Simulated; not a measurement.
# Be2Cl4, PBE: a self-consistent calculation at fixed positions

Program: an electronic-structure code (development build), plane waves with its own PAW datasets. The cell is a known structure type with other elements put in, at an estimated volume. It was generated, and needn't be a real material.

## Input

Lengths are in Å, energies in eV and positions fractional. Keys for the starting density, mixing and convergence are left out.

```yaml
crystal:
  lattice:
    - [6.496454, 0.0, 0.0]
    - [0.0, 5.844944, 0.0]
    - [0.0, 0.0, 3.414538]
  atoms:
    - { symbol: Be, position: [0.0, 0.0, 0.0] }
    - { symbol: Be, position: [0.5, 0.5, 0.5] }
    - { symbol: Cl, position: [0.359, 0.27, 0.0] }
    - { symbol: Cl, position: [0.641, 0.73, 0.0] }
    - { symbol: Cl, position: [0.859, 0.23, 0.5] }
    - { symbol: Cl, position: [0.141, 0.77, 0.5] }
kpoints:
  mp_grid: { grid: [3, 3, 5], shift: [0.0, 0.0, 0.5] }
magnetization:
  spin_polarized: false
scf:
  occupations: { method: fermi_dirac }
  lower_state_search: "off"
hamiltonian:
  pseudopotentials: { kind: paw }
  xc: pbe
basis:
  ecutwfc: 420
```

## Result

- Free energy: -4508.9920 eV per cell, -751.4987 eV per atom (its zero depends on the PAW datasets)
- Energy extrapolated to zero smearing: -4508.9920 eV per cell
- Valence electrons: 32
- k-points at the start of the run: 12
- Spin: not polarised

Electrons near each atom are the smooth valence density's integral over a sphere (radii in Å: Be 1.31, Cl 1.28). The spheres may overlap, only waves up to 11 Å⁻¹ are summed, and the values aren't ionic charges.

| Atom | Electrons |
|---|---|
| Be 1 | 1.29 |
| Be 2 | 1.29 |
| Cl 3 | 6.17 |
| Cl 4 | 6.17 |
| Cl 5 | 6.17 |
| Cl 6 | 6.17 |

Long-wave Fourier components of the smooth valence density, as its integral over the cell times exp(-iG·r), in electrons:

| h k l | d, Å | Re | Im |
|---|---|---|---|
| 1 1 0 | 4.345 | 3.21 | 0.00 |
| 1 -1 0 | 4.345 | 3.21 | 0.00 |
| 2 0 0 | 3.248 | -2.04 | 0.00 |
| 1 0 1 | 3.022 | -8.34 | 0.00 |
| 1 0 -1 | 3.022 | -8.34 | 0.00 |
| 0 1 1 | 2.948 | -1.21 | 0.00 |
| 0 1 -1 | 2.948 | -1.21 | 0.00 |
| 0 2 0 | 2.922 | -12.3 | 0.00 |
| 2 1 0 | 2.839 | 12.5 | 0.00 |
| 2 -1 0 | 2.839 | -12.5 | 0.00 |
| 1 1 1 | 2.685 | -8.95 | 0.00 |
| 1 1 -1 | 2.685 | -8.95 | 0.00 |
| 1 -1 1 | 2.685 | 8.95 | 0.00 |
| 1 -1 -1 | 2.685 | 8.95 | 0.00 |

This state isn't known to be the ground state.
